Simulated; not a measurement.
# Cu4Sn2S6, LDA with spin-orbit coupling: a self-consistent calculation at fixed positions

Program: an electronic-structure code (development build), plane waves with its own PAW datasets. The cell is strained, with displaced atoms. It was generated, and needn't be a real material.

## Input

Lengths are in Å, energies in eV and positions fractional. Keys for the starting density, mixing and convergence are left out.

```yaml
crystal:
  lattice:
    - [3.226649, 5.699911, -0.060548]
    - [3.168845, -5.666526, 0.074303]
    - [2.124052, 0.084583, -6.014378]
  atoms:
    - { symbol: Cu, position: [0.111191, 0.947607, 0.947789] }
    - { symbol: Cu, position: [0.939532, 0.105076, 0.468683] }
    - { symbol: Cu, position: [0.791663, 0.269409, 0.952371] }
    - { symbol: Cu, position: [0.273342, 0.773618, 0.449759] }
    - { symbol: Sn, position: [0.43795, 0.609208, 0.950153] }
    - { symbol: Sn, position: [0.605709, 0.444344, 0.461792] }
    - { symbol: S, position: [0.818349, 0.019436, 0.846433] }
    - { symbol: S, position: [0.993483, 0.813516, 0.364221] }
    - { symbol: S, position: [0.637897, 0.106813, 0.329263] }
    - { symbol: S, position: [0.123725, 0.658375, 0.82455] }
    - { symbol: S, position: [0.454019, 0.272477, 0.867052] }
    - { symbol: S, position: [0.281471, 0.454264, 0.359053] }
kpoints:
  mp_grid: { grid: [4, 4, 3], shift: [0.5, 0.0, 0.0] }
magnetization:
  noncollinear: true
  spin_orbit: true
scf:
  occupations: { method: fermi_dirac }
hamiltonian:
  pseudopotentials: { kind: paw_fr }
  xc: lda
basis:
  ecutwfc: 420
```

## Result

- Free energy: -43207.5365 eV per cell, -3600.6280 eV per atom (its zero depends on the PAW datasets)
- Energy extrapolated to zero smearing: -43207.5245 eV per cell
- Valence electrons: 140
- k-points at the start of the run: 24
- Spin: spinor wavefunctions, with every site's spin moment under 0.01 μB

Electrons near each atom are the smooth valence density's integral over a sphere (radii in Å: Cu 1.40, Sn 1.40, S 1.32). The spheres may overlap, only waves up to 11 Å⁻¹ are summed, and the values aren't ionic charges.

| Atom | Electrons |
|---|---|
| Cu 1 | 19.10 |
| Cu 2 | 19.09 |
| Cu 3 | 19.39 |
| Cu 4 | 19.27 |
| Sn 5 | 12.47 |
| Sn 6 | 12.53 |
| S 7 | 5.82 |
| S 8 | 5.58 |
| S 9 | 5.51 |
| S 10 | 5.53 |
| S 11 | 5.67 |
| S 12 | 5.64 |

Long-wave Fourier components of the smooth valence density, as its integral over the cell times exp(-iG·r), in electrons:

| h k l | d, Å | Re | Im |
|---|---|---|---|
| 0 0 1 | 6.018 | -1.14 | 3.02 |
| 1 -1 0 | 5.682 | -7.01 | 2.89 |
| 1 0 0 | 5.334 | 13.4 | -3.53 |
| 0 1 0 | 5.326 | 13.6 | -2.91 |
| 1 0 1 | 4.776 | -1.43 | 8.81 |
| 0 1 1 | 4.696 | 3.83 | -7.58 |
| 1 -1 1 | 4.182 | 1.71 | -7.74 |
| 1 -1 -1 | 4.082 | -3.76 | -9.99 |
| 0 1 -1 | 3.527 | -3.18 | -9.16 |
| 1 0 -1 | 3.499 | 3.37 | 3.04 |
| 2 -1 0 | 3.211 | -5.26 | -0.23 |
| 1 -2 0 | 3.206 | -3.96 | 1.66 |
| 1 1 1 | 3.147 | 0.54 | 0.41 |
| 2 -1 1 | 3.097 | -8.99 | -76.9 |

This state isn't known to be the ground state.
